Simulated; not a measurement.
# BrI2NLi6, PBE: a self-consistent calculation at fixed positions

Program: an electronic-structure code (development build), plane waves with its own PAW datasets. The cell matches entry 4004106 of the Crystallography Open Database, at 1.028 times its volume per atom.

## Input

Lengths are in Å, energies in eV and positions fractional. Keys for the starting density, mixing and convergence are left out.

```yaml
crystal:
  lattice:
    - [0.0, 4.6730848, 4.6730848]
    - [4.6730848, 0.0, 4.6730848]
    - [4.6730848, 4.6730848, 0.0]
  atoms:
    - { symbol: Br, position: [0.0, 0.0, 0.0] }
    - { symbol: I, position: [0.75, 0.75, 0.75] }
    - { symbol: I, position: [0.25, 0.25, 0.25] }
    - { symbol: "N", position: [0.5, 0.5, 0.5] }
    - { symbol: Li, position: [0.6834, 0.3166, 0.6834] }
    - { symbol: Li, position: [0.6834, 0.3166, 0.3166] }
    - { symbol: Li, position: [0.3166, 0.6834, 0.3166] }
    - { symbol: Li, position: [0.3166, 0.6834, 0.6834] }
    - { symbol: Li, position: [0.6834, 0.6834, 0.3166] }
    - { symbol: Li, position: [0.3166, 0.3166, 0.6834] }
kpoints:
  mp_grid: { grid: [4, 4, 4], shift: [0.0, 0.0, 0.0] }
magnetization:
  spin_polarized: false
scf:
  occupations: { method: methfessel_paxton, width: 0.0466 }
hamiltonian:
  pseudopotentials: { kind: paw }
  xc: pbe
basis:
  ecutwfc: 420
```

## Result

- Free energy: -19429.3056 eV per cell, -1942.9306 eV per atom (its zero depends on the PAW datasets)
- Energy extrapolated to zero smearing: -19429.3056 eV per cell
- Valence electrons: 64
- k-points at the start of the run: 8
- Spin: not polarised

Electrons near each atom are the smooth valence density's integral over a sphere (radii in Å: Br 1.40, I 1.40, N 1.02, Li 1.40). The spheres may overlap, only waves up to 11 Å⁻¹ are summed, and the values aren't ionic charges.

| Atom | Electrons |
|---|---|
| Br 1 | 6.07 |
| I 2 | 15.09 |
| I 3 | 15.09 |
| N 4 | 5.13 |
| Li 5 | 3.43 |
| Li 6 | 3.43 |
| Li 7 | 3.43 |
| Li 8 | 3.43 |
| Li 9 | 3.43 |
| Li 10 | 3.43 |

Long-wave Fourier components of the smooth valence density, as its integral over the cell times exp(-iG·r), in electrons:

| h k l | d, Å | Re | Im |
|---|---|---|---|
| 0 0 1 | 5.396 | -5.32 | 0.00 |
| 0 1 0 | 5.396 | -5.32 | 0.00 |
| 1 0 0 | 5.396 | -5.32 | 0.00 |
| 1 1 1 | 5.396 | -5.32 | 0.00 |
| 0 1 1 | 4.673 | -11.2 | 0.00 |
| 1 0 1 | 4.673 | -11.2 | 0.00 |
| 1 1 0 | 4.673 | -11.2 | 0.00 |
| 1 2 1 | 3.304 | 28.2 | 0.00 |
| 2 1 1 | 3.304 | 28.2 | 0.00 |
| 0 1 -1 | 3.304 | 28.2 | 0.00 |
| 1 0 -1 | 3.304 | 28.2 | 0.00 |
| 1 1 2 | 3.304 | 28.2 | 0.00 |
| 1 -1 0 | 3.304 | 28.2 | 0.00 |
| 0 1 2 | 2.818 | -0.54 | 0.00 |

This state isn't known to be the ground state.
